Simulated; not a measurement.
# ZrAg2Pd2, revPBE: a self-consistent calculation at fixed positions

Program: an electronic-structure code (development build), plane waves with its own PAW datasets. The cell is a known structure type with other elements put in, at an estimated volume. It was generated, and needn't be a real material.

## Input

Lengths are in Å, energies in eV and positions fractional. Keys for the starting density, mixing and convergence are left out.

```yaml
crystal:
  lattice:
    - [0.0, 4.013609, 0.0]
    - [4.013609, 0.0, 0.0]
    - [2.006805, 2.006805, -5.180232]
  atoms:
    - { symbol: Zr, position: [0.0, 0.0, 0.0] }
    - { symbol: Ag, position: [0.38, 0.38, 0.24] }
    - { symbol: Ag, position: [0.62, 0.62, 0.76] }
    - { symbol: Pd, position: [0.75, 0.25, 0.5], spin: 1, spin_axis: [-0.11291, -0.46003, -0.88069] }
    - { symbol: Pd, position: [0.25, 0.75, 0.5], spin: 1, spin_axis: [0.6804, -0.13447, 0.7204] }
kpoints:
  mp_grid: { grid: [5, 5, 4], shift: [0.5, 0.5, 0.5] }
magnetization:
  noncollinear: true
  spin_orbit: false
scf:
  occupations: { method: gaussian, width: 0.1021 }
hamiltonian:
  pseudopotentials: { kind: paw }
  xc: revpbe
basis:
  ecutwfc: 420
```

## Result

- Free energy: -33335.2262 eV per cell, -6667.0452 eV per atom (its zero depends on the PAW datasets)
- Energy extrapolated to zero smearing: -33335.2178 eV per cell
- Valence electrons: 86
- k-points at the start of the run: 30
- Spin: spinor wavefunctions, with every site's spin moment under 0.01 μB

Electrons near each atom are the smooth valence density's integral over a sphere (radii in Å: Zr 1.40, Ag 1.40, Pd 1.40). The spheres may overlap, only waves up to 11 Å⁻¹ are summed, and the values aren't ionic charges.

| Atom | Electrons |
|---|---|
| Zr 1 | 9.71 |
| Ag 2 | 18.73 |
| Ag 3 | 18.73 |
| Pd 4 | 17.73 |
| Pd 5 | 17.73 |

Long-wave Fourier components of the smooth valence density, as its integral over the cell times exp(-iG·r), in electrons:

| h k l | d, Å | Re | Im |
|---|---|---|---|
| 0 0 1 | 5.180 | -19.7 | 0.00 |
| 0 1 0 | 3.743 | -13.8 | 0.00 |
| 0 1 1 | 3.743 | -13.8 | 0.00 |
| 1 0 0 | 3.743 | -13.8 | 0.00 |
| 1 0 1 | 3.743 | -13.8 | 0.00 |
| 1 1 1 | 2.838 | 7.30 | 0.00 |
| 1 -1 0 | 2.838 | 7.31 | 0.00 |
| 0 1 -1 | 2.618 | 19.2 | 0.00 |
| 1 0 -1 | 2.618 | 19.2 | 0.00 |
| 0 1 2 | 2.618 | 19.2 | 0.00 |
| 1 0 2 | 2.618 | 19.2 | 0.00 |
| 0 0 2 | 2.590 | 3.08 | 0.00 |
| 1 1 0 | 2.489 | 25.5 | 0.00 |
| 1 1 2 | 2.489 | 25.5 | 0.00 |

This state isn't known to be the ground state.
